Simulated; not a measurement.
# Se2CrCu, PBE: a self-consistent calculation at fixed positions

Program: an electronic-structure code (development build), plane waves with its own PAW datasets. The cell is strained, with displaced atoms. It was generated, and needn't be a real material.

## Input

Lengths are in Å, energies in eV and positions fractional. Keys for the starting density, mixing and convergence are left out.

```yaml
crystal:
  lattice:
    - [3.651873, 0.01766, -0.00682]
    - [-1.810643, 3.178393, 0.009601]
    - [-1.832859, 1.066177, 6.44438]
  atoms:
    - { symbol: Se, position: [0.976752, 0.977443, 0.997389] }
    - { symbol: Se, position: [0.133152, 0.911831, 0.396998] }
    - { symbol: Cr, position: [0.743763, 0.29007, 0.22395] }
    - { symbol: Cu, position: [0.243414, 0.743037, 0.798997] }
kpoints:
  mp_grid: { grid: [6, 6, 3], shift: [0.5, 0.5, 0.5] }
magnetization:
  spin_polarized: false
scf:
  occupations: { method: fermi_dirac }
  lower_state_search: "off"
hamiltonian:
  pseudopotentials: { kind: paw }
  xc: pbe
basis:
  ecutwfc: 420
```

## Result

- Free energy: -20940.3351 eV per cell, -5235.0838 eV per atom (its zero depends on the PAW datasets)
- Energy extrapolated to zero smearing: -20940.2650 eV per cell
- Valence electrons: 65
- k-points at the start of the run: 54
- Spin: not polarised

Electrons near each atom are the smooth valence density's integral over a sphere (radii in Å: Se 1.40, Cr 1.40, Cu 1.40). The spheres may overlap, only waves up to 11 Å⁻¹ are summed, and the values aren't ionic charges.

| Atom | Electrons |
|---|---|
| Se 1 | 15.30 |
| Se 2 | 15.31 |
| Cr 3 | 13.60 |
| Cu 4 | 18.44 |

Long-wave Fourier components of the smooth valence density, as its integral over the cell times exp(-iG·r), in electrons:

| h k l | d, Å | Re | Im |
|---|---|---|---|
| 0 0 1 | 6.439 | 10.3 | -4.04 |
| 0 0 2 | 3.219 | -7.10 | 16.8 |
| 0 1 0 | 3.143 | 17.5 | 12.9 |
| 1 0 0 | 3.139 | 18.8 | -11.8 |
| 1 -1 -1 | 3.117 | 12.9 | 14.3 |
| 0 1 1 | 3.030 | -16.7 | -3.76 |
| 1 0 -1 | 3.023 | -13.2 | 8.45 |
| 1 -1 0 | 2.995 | -10.8 | -13.3 |
| 1 0 1 | 2.655 | 21.7 | 1.57 |
| 0 1 -1 | 2.655 | 20.7 | 3.44 |
| 1 -1 -2 | 2.648 | 20.8 | 2.93 |
| 0 1 2 | 2.463 | -1.05 | 7.69 |
| 1 0 -2 | 2.458 | -5.99 | -4.21 |
| 1 -1 1 | 2.438 | -5.03 | 1.22 |

This state isn't known to be the ground state.
